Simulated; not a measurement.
# Br2O4Mn2, PBE +U: a self-consistent calculation at fixed positions

Program: an electronic-structure code (development build), plane waves with its own PAW datasets. The cell is a known structure type with other elements put in, at an estimated volume. It was generated, and needn't be a real material.

## Input

Lengths are in Å, energies in eV and positions fractional. Keys for the starting density, mixing and convergence are left out.

```yaml
crystal:
  lattice:
    - [3.32001018, 0.0, 0.0]
    - [-3.32001018, 5.75043092, 0.0]
    - [-1.66000509, 0.95840144, 6.76944065]
  atoms:
    - { symbol: Br, position: [0.0, 0.0, 0.0] }
    - { symbol: Br, position: [0.0, 0.5, 0.0] }
    - { symbol: O, position: [0.1112, 0.4444, 0.3336] }
    - { symbol: O, position: [0.1112, 0.9444, 0.3336] }
    - { symbol: O, position: [0.8888, 0.0556, 0.6664] }
    - { symbol: O, position: [0.8888, 0.5556, 0.6664] }
    - { symbol: Mn, position: [0.5, 0.25, 0.5], spin: 4.5, spin_axis: [-0.77917, 0.50791, -0.36732] }
    - { symbol: Mn, position: [0.5, 0.75, 0.5], spin: 4.5, spin_axis: [-0.1281, 0.8053, 0.57886] }
kpoints:
  mp_grid: { grid: [6, 3, 3], shift: [0.0, 0.5, 0.0] }
magnetization:
  noncollinear: true
  spin_orbit: false
scf:
  occupations: { method: fermi_dirac, width: 0.0101 }
hamiltonian:
  pseudopotentials: { kind: paw }
  xc: pbe
  hubbard:
    projectors: all-electron-ortho-atomic
    sites: [{ species: Mn, l: d, u_eff: 4.35 }]
basis:
  ecutwfc: 420
```

## Result

- Free energy: -15626.2230 eV per cell, -1953.2779 eV per atom (its zero depends on the PAW datasets)
- Energy extrapolated to zero smearing: -15626.2221 eV per cell
- Valence electrons: 68
- k-points at the start of the run: 28
- Spin: spinor wavefunctions
- Total spin moment of the cell: about (-4.8, 6.9, 1.1) μB

Electrons near each atom are the smooth valence density's integral over a sphere (radii in Å: Br 1.40, O 0.95, Mn 1.40). The spheres may overlap, only waves up to 11 Å⁻¹ are summed, and the values aren't ionic charges. The spin moments are the program's own, under a smooth weight round each atom that overlaps its neighbours', so an atom can show some of a neighbour's spin and they needn't add up to the total.

| Atom | Electrons | Spin moment (x, y, z), μB |
|---|---|---|
| Br 1 | 5.80 | 0.01, -0.02, 0.00 |
| Br 2 | 5.80 | 0.01, -0.02, 0.00 |
| O 3 | 5.49 | -0.03, 0.04, 0.01 |
| O 4 | 5.49 | -0.03, 0.04, 0.01 |
| O 5 | 5.49 | -0.03, 0.04, 0.01 |
| O 6 | 5.49 | -0.03, 0.04, 0.01 |
| Mn 7 | 13.93 | -2.33, 3.36, 0.54 |
| Mn 8 | 13.93 | -2.32, 3.36, 0.55 |

Eigenvalues of the Hubbard occupation matrices (spin and orbital together):

- Mn 7 3d: 0.02 0.03 0.03 0.10 0.10 0.91 0.91 0.99 1.00 1.00
- Mn 8 3d: 0.02 0.03 0.03 0.10 0.10 0.91 0.91 0.99 1.00 1.00

Long-wave Fourier components of the smooth valence density, as its integral over the cell times exp(-iG·r), in electrons:

| h k l | d, Å | Re | Im |
|---|---|---|---|
| 0 0 1 | 6.769 | -27.0 | 0.00 |
| 0 0 2 | 3.385 | 19.3 | 0.00 |
| 0 2 0 | 2.847 | -2.05 | 0.00 |
| 1 0 0 | 2.847 | -2.06 | 0.00 |
| 1 -2 -1 | 2.847 | -2.06 | 0.00 |
| 0 2 1 | 2.766 | 26.8 | 0.00 |
| 1 0 -1 | 2.766 | 26.8 | 0.00 |
| 1 -2 0 | 2.766 | 26.8 | 0.00 |
| 0 2 -1 | 2.502 | 7.37 | 0.00 |
| 1 0 1 | 2.502 | 7.37 | 0.00 |
| 1 -2 -2 | 2.502 | 7.36 | 0.00 |
| 0 2 2 | 2.347 | -28.0 | 0.00 |
| 1 -2 1 | 2.347 | -28.0 | 0.00 |
| 1 0 -2 | 2.347 | -28.0 | 0.00 |

This state isn't known to be the ground state.
